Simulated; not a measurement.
# Ce2H2Cl2, a composed functional: a self-consistent calculation at fixed positions

Program: an electronic-structure code (development build), plane waves with its own PAW datasets. The cell is a known structure type with other elements put in, at an estimated volume. It was generated, and needn't be a real material.

## Input

Lengths are in Å, energies in eV and positions fractional. Keys for the starting density, mixing and convergence are left out.

```yaml
crystal:
  lattice:
    - [3.962841, 0.0, 0.0]
    - [0.0, 3.962841, 0.0]
    - [0.0, 0.0, 7.060258]
  atoms:
    - { symbol: Ce, position: [0.0, 0.5, 0.146] }
    - { symbol: Ce, position: [0.5, 0.0, 0.854] }
    - { symbol: H, position: [0.0, 0.0, 0.0] }
    - { symbol: H, position: [0.5, 0.5, 0.0] }
    - { symbol: Cl, position: [0.0, 0.5, 0.695] }
    - { symbol: Cl, position: [0.5, 0.0, 0.305] }
kpoints:
  mp_grid: { grid: [5, 5, 3], shift: [0.5, 0.5, 0.5] }
magnetization:
  spin_polarized: false
scf:
  occupations: { method: gaussian, width: 0.11 }
  lower_state_search: "off"
hamiltonian:
  pseudopotentials: { kind: paw }
  xc: { exchange: { rpw86: 0.69, rpbe: 0.31 }, correlation: pbe }
basis:
  ecutwfc: 420
```

## Result

- Free energy: -15457.6796 eV per cell, -2576.2799 eV per atom (its zero depends on the PAW datasets)
- Energy extrapolated to zero smearing: -15457.6173 eV per cell
- Valence electrons: 40
- k-points at the start of the run: 12
- Spin: not polarised

Electrons near each atom are the smooth valence density's integral over a sphere (radii in Å: Ce 1.40, H 0.66, Cl 1.28). The spheres may overlap, only waves up to 11 Å⁻¹ are summed, and the values aren't ionic charges.

| Atom | Electrons |
|---|---|
| Ce 1 | 9.47 |
| Ce 2 | 9.47 |
| H 3 | 0.75 |
| H 4 | 0.75 |
| Cl 5 | 6.25 |
| Cl 6 | 6.25 |

Long-wave Fourier components of the smooth valence density, as the integral over the cell of the density times exp(-iG·r), in electrons:

| h k l | d, Å | Re | Im |
|---|---|---|---|
| 0 0 1 | 7.060 | 9.84 | 0.00 |
| 0 0 2 | 3.530 | -7.69 | 0.00 |
| 0 1 1 | 3.456 | 0.00 | 1.14 |
| 0 1 -1 | 3.456 | 0.00 | -1.14 |
| 1 0 1 | 3.456 | 0.00 | -1.14 |
| 1 0 -1 | 3.456 | 0.00 | 1.14 |
| 1 1 0 | 2.802 | -12.9 | 0.00 |
| 1 -1 0 | 2.802 | -12.9 | 0.00 |
| 0 1 2 | 2.636 | 0.00 | 10.8 |
| 0 1 -2 | 2.636 | 0.00 | -10.8 |
| 1 0 2 | 2.636 | 0.00 | -10.8 |
| 1 0 -2 | 2.636 | 0.00 | 10.8 |
| 1 1 1 | 2.604 | -1.06 | 0.00 |
| 1 1 -1 | 2.604 | -1.06 | 0.00 |

This state isn't known to be the ground state. Spin polarisation was switched off, and a magnetic state may lie much lower.
